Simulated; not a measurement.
# PdMn3N, PBE0: a self-consistent calculation at fixed positions

Program: an electronic-structure code (development build), plane waves with its own PAW datasets. The cell matches entry 1009045 of the Crystallography Open Database, at 1.006 times its volume per atom.

## Input

Lengths are in Å, energies in eV and positions fractional. Keys for the starting density, mixing and convergence are left out.

```yaml
crystal:
  lattice:
    - [3.987561, 0.0, 0.0]
    - [0.0, 3.987561, 0.0]
    - [0.0, 0.0, 3.987561]
  atoms:
    - { symbol: Pd, position: [0.0, 0.0, 0.0], spin: 1.0 }
    - { symbol: Mn, position: [0.0, 0.5, 0.5], spin: 4.5 }
    - { symbol: Mn, position: [0.5, 0.0, 0.5], spin: 4.5 }
    - { symbol: Mn, position: [0.5, 0.5, 0.0], spin: 4.5 }
    - { symbol: "N", position: [0.5, 0.5, 0.5], spin: 0.0 }
kpoints:
  mp_grid: { grid: [5, 5, 5], shift: [0, 0, 0] }
magnetization:
  spin_polarized: true
scf:
  occupations: { method: fermi_dirac }
hamiltonian:
  pseudopotentials: { kind: paw }
  xc: pbe0
basis:
  ecutwfc: 420
```

## Result

- Free energy: -19055.7032 eV per cell, -3811.1406 eV per atom (its zero depends on the PAW datasets)
- Energy extrapolated to zero smearing: -19055.6960 eV per cell
- Valence electrons: 68
- k-points at the start of the run: 10
- Spin: collinear
- Total spin moment of the cell: about 4.0 μB

Electrons near each atom are the smooth valence density's integral over a sphere (radii in Å: Pd 1.40, Mn 1.40, N 1.02). The spheres may overlap, only waves up to 11 Å⁻¹ are summed, and the values aren't ionic charges. The spin moments are the program's own, from other spheres that don't overlap.

| Atom | Electrons | Spin moment, μB |
|---|---|---|
| Pd 1 | 17.45 | 0.08 |
| Mn 2 | 14.62 | -3.56 |
| Mn 3 | 14.61 | 3.57 |
| Mn 4 | 14.61 | 3.57 |
| N 5 | 5.18 | -0.04 |

Long-wave Fourier components of the smooth valence density, as its integral over the cell times exp(-iG·r), in electrons:

| h k l | d, Å | Re | Im |
|---|---|---|---|
| 0 0 1 | 3.988 | -1.93 | 0.00 |
| 0 1 0 | 3.988 | -1.93 | 0.00 |
| 1 0 0 | 3.988 | -1.91 | 0.00 |
| 0 1 1 | 2.820 | 4.39 | 0.00 |
| 0 1 -1 | 2.820 | 4.39 | 0.00 |
| 1 0 1 | 2.820 | 4.40 | 0.00 |
| 1 0 -1 | 2.820 | 4.40 | 0.00 |
| 1 1 0 | 2.820 | 4.40 | 0.00 |
| 1 -1 0 | 2.820 | 4.40 | 0.00 |
| 1 1 1 | 2.302 | 32.0 | 0.00 |
| 1 1 -1 | 2.302 | 32.0 | 0.00 |
| 1 -1 1 | 2.302 | 32.0 | 0.00 |
| 1 -1 -1 | 2.302 | 32.0 | 0.00 |
| 0 0 2 | 1.994 | 32.0 | 0.00 |

This state isn't known to be the ground state.
